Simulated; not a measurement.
# Ba2YO6Pd, PBE with spin-orbit coupling: a self-consistent calculation at fixed positions

Program: an electronic-structure code (development build), plane waves with its own PAW datasets. The cell is a known structure type with other elements put in, then strained and with its atoms displaced. It was generated, and needn't be a real material.

## Input

Lengths are in Å, energies in eV and positions fractional. Keys for the starting density, mixing and convergence are left out.

```yaml
crystal:
  lattice:
    - [-0.018135, 4.111158, 4.140894]
    - [4.34223, 0.058048, 4.06471]
    - [4.385165, 4.077909, 0.015113]
  atoms:
    - { symbol: Ba, position: [0.248214, 0.248638, 0.239133] }
    - { symbol: Ba, position: [0.75675, 0.739496, 0.762461] }
    - { symbol: "Y", position: [0.502865, 0.502759, 0.497098] }
    - { symbol: O, position: [0.738693, 0.272418, 0.247531] }
    - { symbol: O, position: [0.234754, 0.757422, 0.243455] }
    - { symbol: O, position: [0.237945, 0.752556, 0.75639] }
    - { symbol: O, position: [0.759535, 0.236238, 0.746391] }
    - { symbol: O, position: [0.244957, 0.248793, 0.741624] }
    - { symbol: O, position: [0.751984, 0.765876, 0.238812] }
    - { symbol: Pd, position: [0.005596, 0.020705, 0.997922] }
kpoints:
  mp_grid: { grid: [4, 4, 4], shift: [0.0, 0.5, 0.5] }
magnetization:
  noncollinear: true
  spin_orbit: true
scf:
  occupations: { method: gaussian, width: 0.0134 }
hamiltonian:
  pseudopotentials: { kind: paw_fr }
  xc: pbe
total_charge: 2
basis:
  ecutwfc: 420
```

## Result

- Free energy: -26161.6050 eV per cell, -2616.1605 eV per atom (its zero depends on the PAW datasets)
- Energy extrapolated to zero smearing: -26161.6040 eV per cell
- Valence electrons: 83
- k-points at the start of the run: 32
- Spin: spinor wavefunctions, with every site's spin moment under 0.01 μB

Electrons near each atom are the smooth valence density's integral over a sphere (radii in Å: Ba 1.40, Y 1.40, O 0.95, Pd 1.40). The spheres may overlap, only waves up to 11 Å⁻¹ are summed, and the values aren't ionic charges.

| Atom | Electrons |
|---|---|
| Ba 1 | 7.28 |
| Ba 2 | 7.29 |
| Y 3 | 9.47 |
| O 4 | 5.50 |
| O 5 | 5.55 |
| O 6 | 5.45 |
| O 7 | 5.53 |
| O 8 | 5.57 |
| O 9 | 5.50 |
| Pd 10 | 17.44 |

Long-wave Fourier components of the smooth valence density, as its integral over the cell times exp(-iG·r), in electrons:

| h k l | d, Å | Re | Im |
|---|---|---|---|
| 1 0 0 | 4.867 | 8.25 | -0.32 |
| 1 1 1 | 4.840 | 6.27 | -2.04 |
| 0 0 1 | 4.810 | 8.20 | 0.04 |
| 0 1 0 | 4.747 | 6.92 | -1.73 |
| 0 1 1 | 4.372 | 20.3 | -0.34 |
| 1 1 0 | 4.094 | 20.1 | -2.02 |
| 1 0 1 | 4.065 | 20.3 | 0.77 |
| 1 0 -1 | 3.010 | 14.7 | -1.24 |
| 1 1 2 | 2.986 | 14.3 | -1.36 |
| 1 -1 0 | 2.968 | 14.5 | -0.12 |
| 1 2 1 | 2.967 | 14.0 | -1.13 |
| 2 1 1 | 2.917 | 13.9 | -2.83 |
| 0 1 -1 | 2.853 | 13.4 | -1.02 |
| 1 -1 -1 | 2.614 | 6.78 | 0.91 |

A later search on this cell and these settings reached a state 28 meV per atom lower, so the state above isn't the ground state.
